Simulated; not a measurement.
# Ni2CeSi2, PBE0: a self-consistent calculation at fixed positions

Program: an electronic-structure code (development build), plane waves with its own PAW datasets. The cell matches entry 1526699 of the Crystallography Open Database, at 0.971 times its volume per atom.

## Input

Lengths are in Å, energies in eV and positions fractional. Keys for the starting density, mixing and convergence are left out.

```yaml
crystal:
  lattice:
    - [0.0, 3.986203, 0.0]
    - [3.986203, 0.0, 0.0]
    - [1.993101, 1.993101, -4.730887]
  atoms:
    - { symbol: Ni, position: [0.75, 0.25, 0.5], spin: 2.0 }
    - { symbol: Ni, position: [0.25, 0.75, 0.5], spin: 2.0 }
    - { symbol: Ce, position: [0.0, 0.0, 0.0], spin: 1.0 }
    - { symbol: Si, position: [0.371, 0.371, 0.258] }
    - { symbol: Si, position: [0.629, 0.629, 0.742] }
kpoints:
  mp_grid: { grid: [5, 5, 4], shift: [0, 0, 0] }
magnetization:
  spin_polarized: true
scf:
  occupations: { method: fermi_dirac }
hamiltonian:
  pseudopotentials: { kind: paw }
  xc: pbe0
basis:
  ecutwfc: 420
```

## Result

- Free energy: -19530.5226 eV per cell, -3906.1045 eV per atom (its zero depends on the PAW datasets)
- Energy extrapolated to zero smearing: -19530.5174 eV per cell
- Valence electrons: 56
- k-points at the start of the run: 33
- Spin: collinear
- Total spin moment of the cell: about 2.5 μB

Electrons near each atom are the smooth valence density's integral over a sphere (radii in Å: Ni 1.38, Ce 1.40, Si 1.40). The spheres may overlap, only waves up to 11 Å⁻¹ are summed, and the values aren't ionic charges. The spin moments are the program's own, from other spheres that don't overlap.

| Atom | Electrons | Spin moment, μB |
|---|---|---|
| Ni 1 | 18.05 | 0.75 |
| Ni 2 | 18.05 | 0.75 |
| Ce 3 | 9.42 | 0.97 |
| Si 4 | 3.80 | 0.02 |
| Si 5 | 3.80 | 0.02 |

Long-wave Fourier components of the smooth valence density, as its integral over the cell times exp(-iG·r), in electrons:

| h k l | d, Å | Re | Im |
|---|---|---|---|
| 0 0 1 | 4.731 | -24.2 | 0.00 |
| 0 1 0 | 3.674 | 3.75 | 0.00 |
| 0 1 1 | 3.674 | 3.75 | 0.00 |
| 1 0 0 | 3.674 | 3.75 | 0.00 |
| 1 0 1 | 3.674 | 3.75 | 0.00 |
| 1 1 1 | 2.819 | -20.7 | 0.00 |
| 1 -1 0 | 2.819 | -20.7 | 0.00 |
| 0 1 2 | 2.473 | 3.82 | 0.00 |
| 1 0 2 | 2.473 | 3.82 | 0.00 |
| 0 1 -1 | 2.473 | 3.81 | 0.00 |
| 1 0 -1 | 2.473 | 3.81 | 0.00 |
| 1 1 2 | 2.421 | 27.0 | 0.00 |
| 1 1 0 | 2.421 | 27.0 | 0.00 |
| 1 -1 1 | 2.421 | 27.0 | 0.00 |

This state isn't known to be the ground state. A hybrid can settle in a wrong state on a partly filled d or f shell, so these values are doubtful.
